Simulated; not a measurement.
# MgSnNi2, r2SCAN: a self-consistent calculation at fixed positions

Program: an electronic-structure code (development build), plane waves with its own PAW datasets. The cell matches entry 1522736 of the Crystallography Open Database, at 1.049 times its volume per atom.

## Input

Lengths are in Å, energies in eV and positions fractional. Keys for the starting density, mixing and convergence are left out.

```yaml
crystal:
  lattice:
    - [0.0, 3.09718, 3.09718]
    - [3.09718, 0.0, 3.09718]
    - [3.09718, 3.09718, 0.0]
  atoms:
    - { symbol: Mg, position: [0.5, 0.5, 0.5] }
    - { symbol: Sn, position: [0.0, 0.0, 0.0] }
    - { symbol: Ni, position: [0.25, 0.25, 0.25] }
    - { symbol: Ni, position: [0.75, 0.75, 0.75] }
kpoints:
  mp_grid: { grid: [5, 5, 5], shift: [0.0, 0.0, 0.0] }
magnetization:
  spin_polarized: false
scf:
  occupations: { method: cold, width: 0.0664 }
  lower_state_search: "off"
hamiltonian:
  pseudopotentials: { kind: paw }
  xc: r2scan
basis:
  ecutwfc: 500
```

## Result

- Free energy: -19656.4999 eV per cell, -4914.1250 eV per atom (its zero depends on the PAW datasets)
- Energy extrapolated to zero smearing: -19656.4985 eV per cell
- Valence electrons: 60
- k-points at the start of the run: 10
- Spin: not polarised

Electrons near each atom are the smooth valence density's integral over a sphere (radii in Å: Mg 1.40, Sn 1.40, Ni 1.38). The spheres may overlap, only waves up to 11 Å⁻¹ are summed, and the values aren't ionic charges.

| Atom | Electrons |
|---|---|
| Mg 1 | 9.11 |
| Sn 2 | 12.34 |
| Ni 3 | 17.69 |
| Ni 4 | 17.69 |

Long-wave Fourier components of the smooth valence density, as its integral over the cell times exp(-iG·r), in electrons:

| h k l | d, Å | Re | Im |
|---|---|---|---|
| 0 0 1 | 3.576 | 1.68 | 0.00 |
| 0 1 0 | 3.576 | 1.68 | 0.00 |
| 1 0 0 | 3.576 | 1.68 | 0.00 |
| 1 1 1 | 3.576 | 1.68 | 0.00 |
| 0 1 1 | 3.097 | -12.2 | 0.00 |
| 1 0 1 | 3.097 | -12.2 | 0.00 |
| 1 1 0 | 3.097 | -12.2 | 0.00 |
| 0 1 -1 | 2.190 | 34.4 | 0.00 |
| 1 0 -1 | 2.190 | 34.4 | 0.00 |
| 1 1 2 | 2.190 | 34.4 | 0.00 |
| 1 2 1 | 2.190 | 34.4 | 0.00 |
| 1 -1 0 | 2.190 | 34.4 | 0.00 |
| 2 1 1 | 2.190 | 34.4 | 0.00 |
| 0 1 2 | 1.868 | -0.76 | 0.00 |

This state isn't known to be the ground state.
